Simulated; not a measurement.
# Cs2YCl6Na, PBE: a self-consistent calculation at fixed positions

Program: an electronic-structure code (development build), plane waves with its own PAW datasets. The cell is strained, with displaced atoms. It was generated, and needn't be a real material.

## Input

Lengths are in Å, energies in eV and positions fractional. Keys for the starting density, mixing and convergence are left out.

```yaml
crystal:
  lattice:
    - [0.070212, 5.32084, 5.433352]
    - [5.478767, 0.006846, 5.496718]
    - [5.423578, 5.329017, 0.062035]
  atoms:
    - { symbol: Cs, position: [0.227656, 0.243237, 0.256342] }
    - { symbol: Cs, position: [0.755329, 0.736901, 0.732297] }
    - { symbol: "Y", position: [0.011612, 0.00883, 0.996101] }
    - { symbol: Cl, position: [0.771081, 0.244887, 0.227147] }
    - { symbol: Cl, position: [0.23145, 0.765392, 0.234226] }
    - { symbol: Cl, position: [0.229747, 0.755304, 0.762498] }
    - { symbol: Cl, position: [0.749185, 0.238381, 0.75753] }
    - { symbol: Cl, position: [0.240359, 0.262447, 0.758831] }
    - { symbol: Cl, position: [0.764512, 0.747675, 0.256029] }
    - { symbol: Na, position: [0.502646, 0.49691, 0.505447] }
kpoints:
  mp_grid: { grid: [3, 3, 3], shift: [0.0, 0.5, 0.0] }
magnetization:
  spin_polarized: false
scf:
  occupations: { method: fermi_dirac }
  lower_state_search: "off"
hamiltonian:
  pseudopotentials: { kind: paw }
  xc: pbe
basis:
  ecutwfc: 420
```

## Result

- Free energy: -23174.9290 eV per cell, -2317.4929 eV per atom (its zero depends on the PAW datasets)
- Energy extrapolated to zero smearing: -23174.9290 eV per cell
- Valence electrons: 80
- k-points at the start of the run: 14
- Spin: not polarised

Electrons near each atom are the smooth valence density's integral over a sphere (radii in Å: Cs 1.40, Y 1.40, Cl 1.28, Na 1.40). The spheres may overlap, only waves up to 11 Å⁻¹ are summed, and the values aren't ionic charges.

| Atom | Electrons |
|---|---|
| Cs 1 | 6.68 |
| Cs 2 | 6.68 |
| Y 3 | 8.90 |
| Cl 4 | 6.27 |
| Cl 5 | 6.29 |
| Cl 6 | 6.24 |
| Cl 7 | 6.25 |
| Cl 8 | 6.25 |
| Cl 9 | 6.23 |
| Na 10 | 8.27 |

Long-wave Fourier components of the smooth valence density, as its integral over the cell times exp(-iG·r), in electrons:

| h k l | d, Å | Re | Im |
|---|---|---|---|
| 1 1 1 | 6.276 | 1.69 | -0.51 |
| 0 1 0 | 6.265 | 1.25 | -0.63 |
| 0 0 1 | 6.182 | 1.98 | 0.53 |
| 1 0 0 | 6.170 | 4.94 | -0.35 |
| 1 1 0 | 5.433 | 15.3 | -1.37 |
| 0 1 1 | 5.415 | 15.6 | -2.70 |
| 1 0 1 | 5.322 | 15.5 | -3.26 |
| 1 2 1 | 3.880 | 13.1 | 2.26 |
| 0 1 -1 | 3.802 | 13.2 | 0.03 |
| 2 1 1 | 3.801 | 13.0 | 0.25 |
| 1 1 2 | 3.801 | 13.1 | -2.22 |
| 1 0 -1 | 3.792 | 13.3 | 0.00 |
| 1 -1 0 | 3.790 | 13.3 | -0.96 |
| 2 2 1 | 3.290 | -1.80 | -0.96 |

This state isn't known to be the ground state.
